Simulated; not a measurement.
# Au2InNd, PBE: a self-consistent calculation at fixed positions

Program: an electronic-structure code (development build), plane waves with its own PAW datasets. The cell is strained, with displaced atoms. It was generated, and needn't be a real material.

## Input

Lengths are in Å, energies in eV and positions fractional. Keys for the starting density, mixing and convergence are left out.

```yaml
crystal:
  lattice:
    - [0.001863, 3.537817, 3.501491]
    - [3.594716, -0.035799, 3.539154]
    - [3.590741, 3.571505, -0.031824]
  atoms:
    - { symbol: Au, position: [0.231525, 0.191396, 0.311046] }
    - { symbol: Au, position: [0.775114, 0.766675, 0.745301] }
    - { symbol: In, position: [0.926354, 0.97144, 0.10173] }
    - { symbol: Nd, position: [0.43207, 0.521686, 0.500566] }
kpoints:
  mp_grid: { grid: [5, 4, 4], shift: [0.5, 0.5, 0.5] }
magnetization:
  spin_polarized: false
scf:
  occupations: { method: fermi_dirac }
  lower_state_search: "off"
hamiltonian:
  pseudopotentials: { kind: paw }
  xc: pbe
basis:
  ecutwfc: 420
```

## Result

- Free energy: -39227.8673 eV per cell, -9806.9668 eV per atom (its zero depends on the PAW datasets)
- Energy extrapolated to zero smearing: -39227.5555 eV per cell
- Valence electrons: 65
- k-points at the start of the run: 40
- Spin: not polarised

Electrons near each atom are the smooth valence density's integral over a sphere (radii in Å: Au 1.40, In 1.40, Nd 1.40). The spheres may overlap, only waves up to 11 Å⁻¹ are summed, and the values aren't ionic charges.

| Atom | Electrons |
|---|---|
| Au 1 | 17.89 |
| Au 2 | 17.92 |
| In 3 | 11.48 |
| Nd 4 | 11.62 |

Long-wave Fourier components of the smooth valence density, as the integral over the cell of the density times exp(-iG·r), in electrons:

| h k l | d, Å | Re | Im |
|---|---|---|---|
| 0 1 0 | 4.148 | 7.18 | 3.85 |
| 0 0 1 | 4.142 | -7.30 | -4.60 |
| 1 1 1 | 4.093 | -3.94 | -2.20 |
| 1 0 0 | 4.090 | 4.27 | 0.39 |
| 0 1 1 | 3.592 | -11.2 | -3.77 |
| 1 0 1 | 3.572 | -10.5 | 7.06 |
| 1 1 0 | 3.536 | -10.2 | 4.65 |
| 0 1 -1 | 2.538 | 26.4 | 9.39 |
| 1 -1 0 | 2.534 | 29.7 | 1.46 |
| 1 1 2 | 2.532 | 29.1 | -7.06 |
| 1 2 1 | 2.522 | 29.2 | 3.10 |
| 1 0 -1 | 2.518 | 25.6 | 10.6 |
| 2 1 1 | 2.489 | 27.6 | 4.41 |
| 0 2 1 | 2.167 | -2.73 | -0.79 |

This state isn't known to be the ground state. Spin polarisation was switched off, and a magnetic state may lie much lower.
